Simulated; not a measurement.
# InMnNi2, BLYP: a self-consistent calculation at fixed positions

Program: an electronic-structure code (development build), plane waves with its own PAW datasets. The cell is a known structure type with other elements put in, then strained and with its atoms displaced. It was generated, and needn't be a real material.

## Input

Lengths are in Å, energies in eV and positions fractional. Keys for the starting density, mixing and convergence are left out.

```yaml
crystal:
  lattice:
    - [-0.05002, 2.991543, 3.04334]
    - [2.91139, -0.063036, 3.056356]
    - [2.880627, 2.973795, -0.032272]
  atoms:
    - { symbol: In, position: [0.52185, 0.489775, 0.48921] }
    - { symbol: Mn, position: [0.032796, 0.028034, 0.972441] }
    - { symbol: Ni, position: [0.295505, 0.201459, 0.274769] }
    - { symbol: Ni, position: [0.701166, 0.754744, 0.79083] }
kpoints:
  mp_grid: { grid: [5, 5, 5], shift: [0.0, 0.5, 0.5] }
magnetization:
  spin_polarized: false
scf:
  occupations: { method: gaussian, width: 0.0246 }
  lower_state_search: "off"
hamiltonian:
  pseudopotentials: { kind: paw }
  xc: blyp
basis:
  ecutwfc: 420
```

## Result

- Free energy: -21214.8488 eV per cell, -5303.7122 eV per atom (its zero depends on the PAW datasets)
- Energy extrapolated to zero smearing: -21214.8470 eV per cell
- Valence electrons: 64
- k-points at the start of the run: 63
- Spin: not polarised

Electrons near each atom are the smooth valence density's integral over a sphere (radii in Å: In 1.40, Mn 1.40, Ni 1.38). The spheres may overlap, only waves up to 11 Å⁻¹ are summed, and the values aren't ionic charges.

| Atom | Electrons |
|---|---|
| In 1 | 11.90 |
| Mn 2 | 14.57 |
| Ni 3 | 17.87 |
| Ni 4 | 17.89 |

Long-wave Fourier components of the smooth valence density, as its integral over the cell times exp(-iG·r), in electrons:

| h k l | d, Å | Re | Im |
|---|---|---|---|
| 0 1 0 | 3.504 | 7.46 | -1.89 |
| 1 0 0 | 3.485 | -5.90 | -1.25 |
| 0 0 1 | 3.454 | 4.09 | 1.08 |
| 1 1 1 | 3.406 | 4.83 | -2.42 |
| 1 1 0 | 3.066 | -9.58 | -8.62 |
| 1 0 1 | 3.013 | -8.00 | 4.32 |
| 0 1 1 | 2.920 | -8.69 | 2.76 |
| 0 1 -1 | 2.165 | 33.8 | 4.69 |
| 2 1 1 | 2.133 | 32.9 | -4.93 |
| 1 -1 0 | 2.126 | 32.5 | -3.75 |
| 1 0 -1 | 2.122 | 32.6 | 0.47 |
| 1 2 1 | 2.107 | 34.1 | -0.93 |
| 1 1 2 | 2.069 | 33.5 | -5.60 |
| 1 2 0 | 1.846 | 0.94 | -3.84 |

This state isn't known to be the ground state.
